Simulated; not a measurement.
# F6NaBiCs2, PBEsol: a self-consistent calculation at fixed positions

Program: an electronic-structure code (development build), plane waves with its own PAW datasets. The cell is strained, with displaced atoms. It was generated, and needn't be a real material.

## Input

Lengths are in Å, energies in eV and positions fractional. Keys for the starting density, mixing and convergence are left out.

```yaml
crystal:
  lattice:
    - [-0.013459, 4.475301, 4.491709]
    - [4.496149, -0.013529, 4.491779]
    - [4.481088, 4.46031, 0.001531]
  atoms:
    - { symbol: F, position: [0.761678, 0.234391, 0.223602] }
    - { symbol: F, position: [0.216665, 0.747775, 0.256594] }
    - { symbol: F, position: [0.228377, 0.75955, 0.749207] }
    - { symbol: F, position: [0.749436, 0.238799, 0.779308] }
    - { symbol: F, position: [0.230756, 0.261568, 0.753173] }
    - { symbol: F, position: [0.774563, 0.760497, 0.231152] }
    - { symbol: Na, position: [0.511487, 0.509859, 0.505306] }
    - { symbol: Bi, position: [0.990342, 0.017681, 0.002075] }
    - { symbol: Cs, position: [0.261262, 0.239273, 0.238393] }
    - { symbol: Cs, position: [0.749447, 0.736724, 0.759201] }
kpoints:
  mp_grid: { grid: [4, 4, 4], shift: [0.5, 0.5, 0.0] }
magnetization:
  spin_polarized: false
scf:
  occupations: { method: fermi_dirac }
  lower_state_search: "off"
hamiltonian:
  pseudopotentials: { kind: paw }
  xc: pbesol
basis:
  ecutwfc: 420
```

## Result

- Free energy: -29700.8408 eV per cell, -2970.0841 eV per atom (its zero depends on the PAW datasets)
- Energy extrapolated to zero smearing: -29700.8408 eV per cell
- Valence electrons: 84
- k-points at the start of the run: 32
- Spin: not polarised

Electrons near each atom are the smooth valence density's integral over a sphere (radii in Å: F 0.96, Na 1.40, Bi 1.40, Cs 1.40). The spheres may overlap, only waves up to 11 Å⁻¹ are summed, and the values aren't ionic charges.

| Atom | Electrons |
|---|---|
| F 1 | 6.76 |
| F 2 | 6.70 |
| F 3 | 6.69 |
| F 4 | 6.73 |
| F 5 | 6.70 |
| F 6 | 6.72 |
| Na 7 | 8.37 |
| Bi 8 | 13.12 |
| Cs 9 | 6.70 |
| Cs 10 | 6.70 |

Long-wave Fourier components of the smooth valence density, as its integral over the cell times exp(-iG·r), in electrons:

| h k l | d, Å | Re | Im |
|---|---|---|---|
| 0 1 0 | 5.192 | 4.86 | -0.64 |
| 1 0 0 | 5.192 | 7.75 | 1.25 |
| 1 1 1 | 5.171 | 6.97 | 0.73 |
| 0 0 1 | 5.169 | 7.31 | 0.25 |
| 0 1 1 | 4.495 | 20.6 | -5.38 |
| 1 1 0 | 4.491 | 20.4 | 1.63 |
| 1 0 1 | 4.474 | 20.5 | 1.97 |
| 1 -1 0 | 3.181 | 10.5 | 0.32 |
| 1 2 1 | 3.178 | 10.3 | -1.80 |
| 1 0 -1 | 3.177 | 10.6 | 3.86 |
| 2 1 1 | 3.170 | 10.7 | -0.64 |
| 0 1 -1 | 3.169 | 10.6 | -1.72 |
| 1 1 2 | 3.161 | 10.8 | -3.08 |
| 0 2 1 | 2.714 | -3.05 | -0.89 |

This state isn't known to be the ground state.
